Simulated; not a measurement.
# C2, PBE: a self-consistent calculation at fixed positions

Program: an electronic-structure code (development build), plane waves with its own PAW datasets. The system is an isolated atom, molecule or cluster in a periodic box.

## Input

Lengths are in Å, energies in eV and positions fractional. Keys for the starting density, mixing and convergence are left out.

```yaml
crystal:
  lattice:
    - [8.277033, 0.0, 0.0]
    - [0.0, 9.02419, 0.0]
    - [0.0, 0.0, 6.912433]
  atoms:
    - { symbol: C, position: [0.309575, 0.371556, 0.607888] }
    - { symbol: C, position: [0.42596, 0.44756, 0.409816] }
kpoints:
  mp_grid: { grid: [1, 1, 1], shift: [0.0, 0.0, 0.0] }
magnetization:
  spin_polarized: false
scf:
  occupations: { method: fermi_dirac }
  lower_state_search: "off"
hamiltonian:
  pseudopotentials: { kind: paw }
  xc: pbe
basis:
  ecutwfc: 420
```

## Result

- Free energy: -489.9162 eV per cell, -244.9581 eV per atom (its zero depends on the PAW datasets)
- Energy extrapolated to zero smearing: -489.7473 eV per cell
- Valence electrons: 8
- k-points at the start of the run: 1
- Spin: not polarised

Electrons near each atom are the smooth valence density's integral over a sphere (radii in Å: C 1.06). The spheres may overlap, only waves up to 11 Å⁻¹ are summed, and the values aren't ionic charges.

| Atom | Electrons |
|---|---|
| C 1 | 3.04 |
| C 2 | 3.04 |

Long-wave Fourier components of the smooth valence density, as its integral over the cell times exp(-iG·r), in electrons:

| h k l | d, Å | Re | Im |
|---|---|---|---|
| 0 1 0 | 9.024 | -6.07 | -3.87 |
| 1 0 0 | 8.277 | -4.59 | -5.02 |
| 0 0 1 | 6.912 | -5.63 | 0.31 |
| 1 1 0 | 6.100 | 0.94 | 5.44 |
| 1 -1 0 | 6.100 | 6.52 | 1.75 |
| 0 1 1 | 5.487 | 5.28 | 2.97 |
| 0 1 -1 | 5.487 | 3.35 | 2.41 |
| 1 0 1 | 5.306 | 4.47 | 4.38 |
| 1 0 -1 | 5.306 | 2.15 | 2.63 |
| 1 1 1 | 4.574 | -1.37 | -5.90 |
| 1 1 -1 | 4.574 | -0.21 | -1.84 |
| 1 -1 1 | 4.574 | -5.16 | -1.08 |
| 1 -1 -1 | 4.574 | -4.10 | -1.35 |
| 0 2 0 | 4.512 | 2.22 | 4.80 |

This state isn't known to be the ground state.
